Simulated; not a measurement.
# RhRb2Cl6, r2SCAN: a self-consistent calculation at fixed positions

Program: an electronic-structure code (development build), plane waves with its own PAW datasets. The cell is a known structure type with other elements put in, then strained and with its atoms displaced. It was generated, and needn't be a real material.

## Input

Lengths are in Å, energies in eV and positions fractional. Keys for the starting density, mixing and convergence are left out.

```yaml
crystal:
  lattice:
    - [0.067388, 5.195124, 4.922121]
    - [5.111383, 0.143685, 4.845824]
    - [5.131451, 5.138894, 0.123617]
  atoms:
    - { symbol: Rh, position: [0.01894, 0.029997, 0.00491] }
    - { symbol: Rb, position: [0.250471, 0.226758, 0.277381] }
    - { symbol: Rb, position: [0.729956, 0.77435, 0.710686] }
    - { symbol: Cl, position: [0.767964, 0.163987, 0.244633] }
    - { symbol: Cl, position: [0.269673, 0.728055, 0.285533] }
    - { symbol: Cl, position: [0.203474, 0.786518, 0.735865] }
    - { symbol: Cl, position: [0.692049, 0.277, 0.754394] }
    - { symbol: Cl, position: [0.215499, 0.250504, 0.823878] }
    - { symbol: Cl, position: [0.77611, 0.747554, 0.25398] }
kpoints:
  mp_grid: { grid: [3, 3, 3], shift: [0.0, 0.0, 0.5] }
magnetization:
  spin_polarized: false
scf:
  occupations: { method: fermi_dirac }
  lower_state_search: "off"
hamiltonian:
  pseudopotentials: { kind: paw }
  xc: r2scan
basis:
  ecutwfc: 500
```

## Result

- Free energy: -19481.7647 eV per cell, -2164.6405 eV per atom (its zero depends on the PAW datasets)
- Energy extrapolated to zero smearing: -19481.6644 eV per cell
- Valence electrons: 77
- k-points at the start of the run: 14
- Spin: not polarised

Electrons near each atom are the smooth valence density's integral over a sphere (radii in Å: Rh 1.40, Rb 1.40, Cl 1.28). The spheres may overlap, only waves up to 11 Å⁻¹ are summed, and the values aren't ionic charges.

| Atom | Electrons |
|---|---|
| Rh 1 | 16.61 |
| Rb 2 | 7.46 |
| Rb 3 | 7.46 |
| Cl 4 | 6.56 |
| Cl 5 | 6.09 |
| Cl 6 | 6.14 |
| Cl 7 | 6.09 |
| Cl 8 | 6.46 |
| Cl 9 | 6.17 |

Long-wave Fourier components of the smooth valence density, as its integral over the cell times exp(-iG·r), in electrons:

| h k l | d, Å | Re | Im |
|---|---|---|---|
| 1 1 1 | 5.899 | 14.7 | -3.72 |
| 1 0 0 | 5.797 | 15.4 | -1.80 |
| 0 0 1 | 5.703 | 12.7 | -1.03 |
| 0 1 0 | 5.677 | 18.7 | -1.82 |
| 1 0 1 | 5.091 | 12.2 | -4.07 |
| 0 1 1 | 5.087 | 12.0 | -9.83 |
| 1 1 0 | 4.819 | 10.9 | -1.58 |
| 1 1 2 | 3.629 | 11.9 | -8.71 |
| 2 1 1 | 3.572 | 12.2 | 0.29 |
| 1 -1 0 | 3.569 | 15.1 | 1.01 |
| 1 2 1 | 3.514 | 13.6 | -6.85 |
| 1 0 -1 | 3.483 | 13.7 | -1.08 |
| 0 1 -1 | 3.432 | 12.2 | -4.45 |
| 2 1 2 | 3.107 | 9.05 | -5.90 |

This state isn't known to be the ground state.
